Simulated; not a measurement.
# K2Zn2Sb2, HSE06: a self-consistent calculation at fixed positions

Program: an electronic-structure code (development build), plane waves with its own PAW datasets. The cell is a known structure type with other elements put in, then strained and with its atoms displaced. It was generated, and needn't be a real material.

## Input

Lengths are in Å, energies in eV and positions fractional. Keys for the starting density, mixing and convergence are left out.

```yaml
crystal:
  lattice:
    - [4.524211, 0.014193, 0.037682]
    - [-2.249814, 3.744003, -0.134996]
    - [0.091168, -0.324499, 10.560038]
  atoms:
    - { symbol: K, position: [0.964656, 0.024525, 0.008931] }
    - { symbol: K, position: [0.999807, 0.072811, 0.496954] }
    - { symbol: Zn, position: [0.31283, 0.628688, 0.760732] }
    - { symbol: Zn, position: [0.71988, 0.391324, 0.227823] }
    - { symbol: Sb, position: [0.269692, 0.694117, 0.24976] }
    - { symbol: Sb, position: [0.7182, 0.35829, 0.746615] }
kpoints:
  mp_grid: { grid: [3, 3, 1], shift: [0, 0, 0] }
magnetization:
  spin_polarized: false
scf:
  occupations: { method: fermi_dirac }
hamiltonian:
  pseudopotentials: { kind: paw }
  xc: hse06
basis:
  ecutwfc: 420
```

## Result

The hybrid ran on the mesh above. Its free energy and density were then corrected to a 5×5×2 mesh, by adding the change that a PBE run showed between the two meshes.

- Free energy: -22693.8066 eV per cell, -3782.3011 eV per atom (its zero depends on the PAW datasets)
- Valence electrons: 72
- k-points at the start of the run: 5
- Spin: not polarised

Electrons near each atom are the smooth valence density's integral over a sphere (radii in Å: K 1.40, Zn 1.40, Sb 1.40). The spheres may overlap, only waves up to 11 Å⁻¹ are summed, and the values aren't ionic charges.

| Atom | Electrons |
|---|---|
| K 1 | 7.86 |
| K 2 | 7.85 |
| Zn 3 | 11.37 |
| Zn 4 | 11.53 |
| Sb 5 | 13.43 |
| Sb 6 | 13.32 |

Long-wave Fourier components of the smooth valence density, as the integral over the cell of the density times exp(-iG·r), in electrons:

| h k l | d, Å | Re | Im |
|---|---|---|---|
| 0 0 1 | 10.544 | 2.10 | -0.52 |
| 0 0 2 | 5.272 | -31.3 | -2.57 |
| 1 0 0 | 3.885 | 3.23 | 1.77 |
| 1 -1 0 | 3.860 | -13.6 | 1.89 |
| 0 1 0 | 3.746 | -12.7 | -0.97 |
| 1 -1 1 | 3.680 | -4.13 | 2.01 |
| 1 0 -1 | 3.666 | 2.39 | 4.83 |
| 1 0 1 | 3.625 | -3.47 | -1.33 |
| 0 1 -1 | 3.600 | -5.91 | 4.11 |
| 1 -1 -1 | 3.572 | 3.14 | -3.59 |
| 0 0 3 | 3.515 | -5.03 | -1.86 |
| 0 1 1 | 3.463 | 4.09 | -1.05 |
| 1 -1 2 | 3.186 | 28.1 | 7.25 |
| 1 0 -2 | 3.153 | 14.4 | 1.35 |

This state isn't known to be the ground state.
